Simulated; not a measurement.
# Ir3LaB2, r2SCANh: a self-consistent calculation at fixed positions

Program: an electronic-structure code (development build), plane waves with its own PAW datasets. The cell is a known structure type with other elements put in, then strained and with its atoms displaced. It was generated, and needn't be a real material.

## Input

Lengths are in Å, energies in eV and positions fractional. Keys for the starting density, mixing and convergence are left out.

```yaml
crystal:
  lattice:
    - [2.82754, 4.980189, -0.019768]
    - [-2.77967, 4.952551, -0.057554]
    - [0.022387, -0.026449, 3.290834]
  atoms:
    - { symbol: Ir, position: [0.509647, 0.487189, 0.494258] }
    - { symbol: Ir, position: [0.505598, 0.989066, 0.522674] }
    - { symbol: Ir, position: [0.989117, 0.511077, 0.551585] }
    - { symbol: La, position: [0.992581, 0.000926, 0.981678] }
    - { symbol: B, position: [0.341476, 0.316969, 0.962468] }
    - { symbol: B, position: [0.668017, 0.649299, 0.0285] }
kpoints:
  mp_grid: { grid: [2, 2, 4], shift: [0, 0, 0] }
magnetization:
  spin_polarized: false
scf:
  occupations: { method: fermi_dirac }
hamiltonian:
  pseudopotentials: { kind: paw }
  xc: r2scanh
basis:
  ecutwfc: 500
```

## Result

The hybrid ran on the mesh above. Its free energy and density were then corrected to a 4×4×6 mesh, by adding the change that an r2SCAN run showed between the two meshes.

- Free energy: -42422.7387 eV per cell, -7070.4564 eV per atom (its zero depends on the PAW datasets)
- Valence electrons: 68
- k-points at the start of the run: 12
- Spin: not polarised

Electrons near each atom are the smooth valence density's integral over a sphere (radii in Å: Ir 1.40, La 1.40, B 1.15). The spheres may overlap, only waves up to 11 Å⁻¹ are summed, and the values aren't ionic charges.

| Atom | Electrons |
|---|---|
| Ir 1 | 16.10 |
| Ir 2 | 16.14 |
| Ir 3 | 16.12 |
| La 4 | 8.20 |
| B 5 | 2.83 |
| B 6 | 2.86 |

Long-wave Fourier components of the smooth valence density, as its integral over the cell times exp(-iG·r), in electrons:

| h k l | d, Å | Re | Im |
|---|---|---|---|
| 1 1 0 | 4.966 | -8.72 | -0.03 |
| 1 0 0 | 4.903 | -8.88 | 2.68 |
| 0 1 0 | 4.862 | -8.73 | 0.51 |
| 0 0 1 | 3.290 | -24.2 | 5.30 |
| 2 1 0 | 2.863 | -3.72 | 0.17 |
| 1 2 0 | 2.838 | -3.69 | -2.00 |
| 1 -1 0 | 2.803 | -3.70 | -1.78 |
| 1 1 -1 | 2.763 | 11.3 | 4.43 |
| 0 1 -1 | 2.750 | 10.8 | 0.28 |
| 1 0 1 | 2.737 | 11.7 | 1.03 |
| 1 0 -1 | 2.727 | 11.3 | -3.52 |
| 1 1 1 | 2.723 | 10.2 | -4.07 |
| 0 1 1 | 2.700 | 10.7 | -1.46 |
| 2 2 0 | 2.483 | 25.6 | 0.89 |

This state isn't known to be the ground state.
